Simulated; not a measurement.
# BH3, a composed functional: a self-consistent calculation at fixed positions

Program: an electronic-structure code (development build), plane waves with its own PAW datasets. The system is an isolated atom, molecule or cluster in a periodic box.

## Input

Lengths are in Å, energies in eV and positions fractional. Keys for the starting density, mixing and convergence are left out.

```yaml
crystal:
  lattice:
    - [10.432811, 0.0, 0.0]
    - [0.0, 9.745704, 0.0]
    - [0.0, 0.0, 10.086361]
  atoms:
    - { symbol: B, position: [0.520154601, 0.516523994, 0.497195014] }
    - { symbol: H, position: [0.554053802, 0.440326439, 0.425454838] }
    - { symbol: H, position: [0.411326479, 0.558925633, 0.484995659] }
    - { symbol: H, position: [0.588673521, 0.559673561, 0.574545162] }
kpoints:
  mp_grid: { grid: [1, 1, 1], shift: [0.0, 0.0, 0.0] }
magnetization:
  spin_polarized: false
scf:
  occupations: { method: gaussian, width: 0.0371 }
  lower_state_search: "off"
hamiltonian:
  pseudopotentials: { kind: paw }
  xc:
    exchange: { pbe: { weight: 1.0, kappa: 1.275, mu: 0.1868 } }
    correlation: { pbe: { weight: 1.0, beta: 0.0523 } }
basis:
  ecutwfc: 420
```

## Result

- Free energy: -202.4364 eV per cell, -50.6091 eV per atom (its zero depends on the PAW datasets)
- Energy extrapolated to zero smearing: -202.4364 eV per cell
- Valence electrons: 6
- k-points at the start of the run: 1
- Spin: not polarised

Electrons near each atom are the smooth valence density's integral over a sphere (radii in Å: B 1.15, H 0.66). The spheres may overlap, only waves up to 11 Å⁻¹ are summed, and the values aren't ionic charges.

| Atom | Electrons |
|---|---|
| B 1 | 3.28 |
| H 2 | 0.88 |
| H 3 | 0.78 |
| H 4 | 0.84 |

Long-wave Fourier components of the smooth valence density, as its integral over the cell times exp(-iG·r), in electrons:

| h k l | d, Å | Re | Im |
|---|---|---|---|
| 1 0 0 | 10.433 | -5.31 | 0.66 |
| 0 0 1 | 10.086 | -5.47 | -0.14 |
| 0 1 0 | 9.746 | -5.45 | 0.65 |
| 1 0 1 | 7.252 | 4.69 | -0.38 |
| 1 0 -1 | 7.252 | 4.99 | -0.71 |
| 1 1 0 | 7.122 | 4.94 | -1.14 |
| 1 -1 0 | 7.122 | 4.72 | -0.08 |
| 0 1 1 | 7.009 | 4.64 | -0.47 |
| 0 1 -1 | 7.009 | 5.31 | -0.75 |
| 1 1 1 | 5.818 | -4.10 | 0.70 |
| 1 1 -1 | 5.818 | -4.96 | 1.32 |
| 1 -1 1 | 5.818 | -4.47 | -0.01 |
| 1 -1 -1 | 5.818 | -4.14 | 0.00 |
| 2 0 0 | 5.216 | 3.61 | -1.10 |

This state isn't known to be the ground state.
